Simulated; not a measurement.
# Li2Mn4O8, PBE +U: a self-consistent calculation at fixed positions

Program: an electronic-structure code (development build), plane waves with its own PAW datasets. The cell is a known structure type with other elements put in, at an estimated volume. It was generated, and needn't be a real material.

## Input

Lengths are in Å, energies in eV and positions fractional. Keys for the starting density, mixing and convergence are left out.

```yaml
crystal:
  lattice:
    - [0.0, 4.150102, 4.150102]
    - [4.150102, 0.0, 4.150102]
    - [4.150102, 4.150102, 0.0]
  atoms:
    - { symbol: Li, position: [0.125, 0.125, 0.125] }
    - { symbol: Li, position: [0.875, 0.875, 0.875] }
    - { symbol: Mn, position: [0.5, 0.5, 0.5], spin: 4.5 }
    - { symbol: Mn, position: [0.0, 0.5, 0.5], spin: 4.5 }
    - { symbol: Mn, position: [0.5, 0.5, 0.0], spin: 4.5 }
    - { symbol: Mn, position: [0.5, 0.0, 0.5], spin: 4.5 }
    - { symbol: O, position: [0.261, 0.261, 0.261] }
    - { symbol: O, position: [0.283, 0.739, 0.739] }
    - { symbol: O, position: [0.261, 0.261, 0.717] }
    - { symbol: O, position: [0.739, 0.283, 0.739] }
    - { symbol: O, position: [0.717, 0.261, 0.261] }
    - { symbol: O, position: [0.739, 0.739, 0.739] }
    - { symbol: O, position: [0.261, 0.717, 0.261] }
    - { symbol: O, position: [0.739, 0.739, 0.283] }
kpoints:
  mp_grid: { grid: [4, 4, 4], shift: [0.0, 0.0, 0.0] }
magnetization:
  spin_polarized: true
scf:
  occupations: { method: methfessel_paxton, width: 0.0855 }
hamiltonian:
  pseudopotentials: { kind: paw }
  xc: pbe
  hubbard:
    projectors: all-electron-ortho-atomic
    sites: [{ species: Mn, l: d, u_eff: 4.31 }]
basis:
  ecutwfc: 420
```

## Result

- Free energy: -20540.1705 eV per cell, -1467.1550 eV per atom (its zero depends on the PAW datasets)
- Energy extrapolated to zero smearing: -20540.1706 eV per cell
- Valence electrons: 114
- k-points at the start of the run: 36 (the crystal's symmetry wasn't imposed)
- Spin: collinear
- Total spin moment of the cell: about 14.0 μB

Electrons near each atom are the smooth valence density's integral over a sphere (radii in Å: Li 1.40, Mn 1.40, O 0.95). The spheres may overlap, only waves up to 11 Å⁻¹ are summed, and the values aren't ionic charges. The spin moments are the program's own, from other spheres that don't overlap.

| Atom | Electrons | Spin moment, μB |
|---|---|---|
| Li 1 | 3.60 | 0.01 |
| Li 2 | 3.60 | 0.01 |
| Mn 3 | 15.12 | 3.30 |
| Mn 4 | 15.12 | 3.31 |
| Mn 5 | 15.12 | 3.30 |
| Mn 6 | 15.12 | 3.31 |
| O 7 | 5.70 | -0.14 |
| O 8 | 5.70 | -0.14 |
| O 9 | 5.70 | -0.14 |
| O 10 | 5.70 | -0.14 |
| O 11 | 5.70 | -0.14 |
| O 12 | 5.70 | -0.14 |
| O 13 | 5.70 | -0.14 |
| O 14 | 5.70 | -0.14 |

Long-wave Fourier components of the smooth valence density, as its integral over the cell times exp(-iG·r), in electrons:

| h k l | d, Å | Re | Im |
|---|---|---|---|
| 0 0 1 | 4.792 | -26.2 | 0.00 |
| 0 1 0 | 4.792 | -26.2 | 0.00 |
| 1 0 0 | 4.792 | -26.2 | 0.00 |
| 1 1 1 | 4.792 | 26.2 | 0.00 |
| 0 1 -1 | 2.935 | 4.47 | 0.00 |
| 1 0 -1 | 2.935 | 4.47 | 0.00 |
| 1 1 2 | 2.935 | -4.48 | 0.00 |
| 1 2 1 | 2.935 | -4.46 | 0.00 |
| 1 -1 0 | 2.935 | 4.48 | 0.00 |
| 2 1 1 | 2.935 | -4.46 | 0.00 |
| 1 2 2 | 2.503 | -19.4 | 0.00 |
| 2 1 2 | 2.503 | -19.4 | 0.00 |
| 0 1 2 | 2.503 | -19.4 | 0.00 |
| 0 2 1 | 2.503 | -19.4 | 0.00 |

This state isn't known to be the ground state.
